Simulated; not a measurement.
# PtCoF6, r2SCAN +U: a self-consistent calculation at fixed positions

Program: an electronic-structure code (development build), plane waves with its own PAW datasets. The cell matches entry 1536613 of the Crystallography Open Database, at 1.046 times its volume per atom.

## Input

Lengths are in Å, energies in eV and positions fractional. Keys for the starting density, mixing and convergence are left out.

```yaml
crystal:
  lattice:
    - [2.53771006, 1.46515198, 4.67276674]
    - [-2.53771006, 1.46515198, 4.67276674]
    - [0.0, -2.93029381, 4.67276674]
  atoms:
    - { symbol: Pt, position: [0.0, 0.0, 0.0] }
    - { symbol: Co, position: [0.5, 0.5, 0.5] }
    - { symbol: F, position: [0.236, 0.64, 0.875] }
    - { symbol: F, position: [0.875, 0.236, 0.64] }
    - { symbol: F, position: [0.64, 0.875, 0.236] }
    - { symbol: F, position: [0.764, 0.36, 0.125] }
    - { symbol: F, position: [0.125, 0.764, 0.36] }
    - { symbol: F, position: [0.36, 0.125, 0.764] }
kpoints:
  mp_grid: { grid: [4, 4, 4], shift: [0.0, 0.0, 0.0] }
magnetization:
  spin_polarized: true
scf:
  occupations: { method: methfessel_paxton, width: 0.0115 }
hamiltonian:
  pseudopotentials: { kind: paw }
  xc: r2scan
  hubbard:
    projectors: all-electron-ortho-atomic
    sites: [{ species: Co, l: d, u_eff: 3.32 }]
basis:
  ecutwfc: 500
```

## Result

- Free energy: -22523.5618 eV per cell, -2815.4452 eV per atom (its zero depends on the PAW datasets)
- Energy extrapolated to zero smearing: -22523.5618 eV per cell
- Valence electrons: 77
- k-points at the start of the run: 36 (the crystal's symmetry wasn't imposed)
- Spin: collinear
- Total spin moment of the cell: about 3.0 μB

Electrons near each atom are the smooth valence density's integral over a sphere (radii in Å: Pt 1.40, Co 1.39, F 0.96). The spheres may overlap, only waves up to 11 Å⁻¹ are summed, and the values aren't ionic charges. The spin moments are the program's own, from other spheres that don't overlap.

| Atom | Electrons | Spin moment, μB |
|---|---|---|
| Pt 1 | 17.74 | 0.03 |
| Co 2 | 16.37 | 2.65 |
| F 3 | 6.78 | 0.02 |
| F 4 | 6.78 | 0.02 |
| F 5 | 6.78 | 0.02 |
| F 6 | 6.78 | 0.02 |
| F 7 | 6.78 | 0.02 |
| F 8 | 6.78 | 0.02 |

Eigenvalues of the Hubbard occupation matrices (spin up; spin down):

- Co 2 3d: 0.98 0.98 1.00 1.00 1.00; 0.03 0.07 0.07 0.99 0.99

Long-wave Fourier components of the smooth valence density, as its integral over the cell times exp(-iG·r), in electrons:

| h k l | d, Å | Re | Im |
|---|---|---|---|
| 1 1 1 | 4.673 | -0.24 | 0.00 |
| 0 0 1 | 4.194 | 1.20 | 0.00 |
| 1 0 0 | 4.194 | 1.20 | 0.00 |
| 0 1 0 | 4.194 | 1.20 | 0.00 |
| 1 1 0 | 3.724 | 31.5 | 0.00 |
| 0 1 1 | 3.724 | 31.5 | 0.00 |
| 1 0 1 | 3.724 | 31.5 | 0.00 |
| 2 1 1 | 2.740 | 16.5 | 0.00 |
| 1 2 1 | 2.740 | 16.5 | 0.00 |
| 1 1 2 | 2.740 | 16.5 | 0.00 |
| 0 1 -1 | 2.538 | 6.76 | 0.00 |
| 1 0 -1 | 2.538 | 6.76 | 0.00 |
| 1 -1 0 | 2.538 | 6.76 | 0.00 |
| 2 2 1 | 2.364 | -4.05 | 0.00 |

This state isn't known to be the ground state.
